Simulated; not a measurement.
# Th2TeN2, r2SCAN: a self-consistent calculation at fixed positions

Program: an electronic-structure code (development build), plane waves with its own PAW datasets. The cell is strained, with displaced atoms. It was generated, and needn't be a real material.

## Input

Lengths are in Å, energies in eV and positions fractional. Keys for the starting density, mixing and convergence are left out.

```yaml
crystal:
  lattice:
    - [-0.00931, 4.097007, 0.047612]
    - [4.060984, -0.00931, -0.015727]
    - [2.050835, 1.968172, -6.532109]
  atoms:
    - { symbol: Th, position: [0.340411, 0.339347, 0.322748] }
    - { symbol: Th, position: [0.652306, 0.677167, 0.687706] }
    - { symbol: Te, position: [0.009017, 0.011275, 0.004988] }
    - { symbol: "N", position: [0.246708, 0.763006, 0.497186] }
    - { symbol: "N", position: [0.770988, 0.262606, 0.50211] }
kpoints:
  mp_grid: { grid: [5, 5, 3], shift: [0.0, 0.0, 0.5] }
magnetization:
  spin_polarized: false
scf:
  occupations: { method: fermi_dirac, width: 0.0202 }
  lower_state_search: "off"
hamiltonian:
  pseudopotentials: { kind: paw }
  xc: r2scan
basis:
  ecutwfc: 500
```

## Result

- Free energy: -34263.7531 eV per cell, -6852.7506 eV per atom (its zero depends on the PAW datasets)
- Energy extrapolated to zero smearing: -34263.7531 eV per cell
- Valence electrons: 50
- k-points at the start of the run: 38
- Spin: not polarised

Electrons near each atom are the smooth valence density's integral over a sphere (radii in Å: Th 1.40, Te 1.40, N 1.02). The spheres may overlap, only waves up to 11 Å⁻¹ are summed, and the values aren't ionic charges.

| Atom | Electrons |
|---|---|
| Th 1 | 8.68 |
| Th 2 | 8.62 |
| Te 3 | 14.24 |
| N 4 | 5.02 |
| N 5 | 5.01 |

Long-wave Fourier components of the smooth valence density, as its integral over the cell times exp(-iG·r), in electrons:

| h k l | d, Å | Re | Im |
|---|---|---|---|
| 0 0 1 | 6.547 | -3.00 | -0.23 |
| 1 0 0 | 3.935 | 5.64 | -0.86 |
| 0 1 1 | 3.887 | 4.66 | -0.58 |
| 1 0 1 | 3.884 | 4.57 | -0.90 |
| 0 1 0 | 3.870 | 5.84 | -0.54 |
| 0 0 2 | 3.273 | 11.8 | -0.20 |
| 1 0 -1 | 3.022 | 16.8 | 0.20 |
| 0 1 2 | 2.984 | 16.6 | -2.11 |
| 0 1 -1 | 2.962 | 16.7 | -0.51 |
| 1 0 2 | 2.953 | 17.4 | -1.46 |
| 1 -1 0 | 2.890 | 9.26 | 0.49 |
| 1 1 1 | 2.877 | 9.16 | -0.94 |
| 1 -1 -1 | 2.666 | 12.8 | 0.32 |
| 1 1 0 | 2.645 | 11.9 | -1.84 |

This state isn't known to be the ground state.
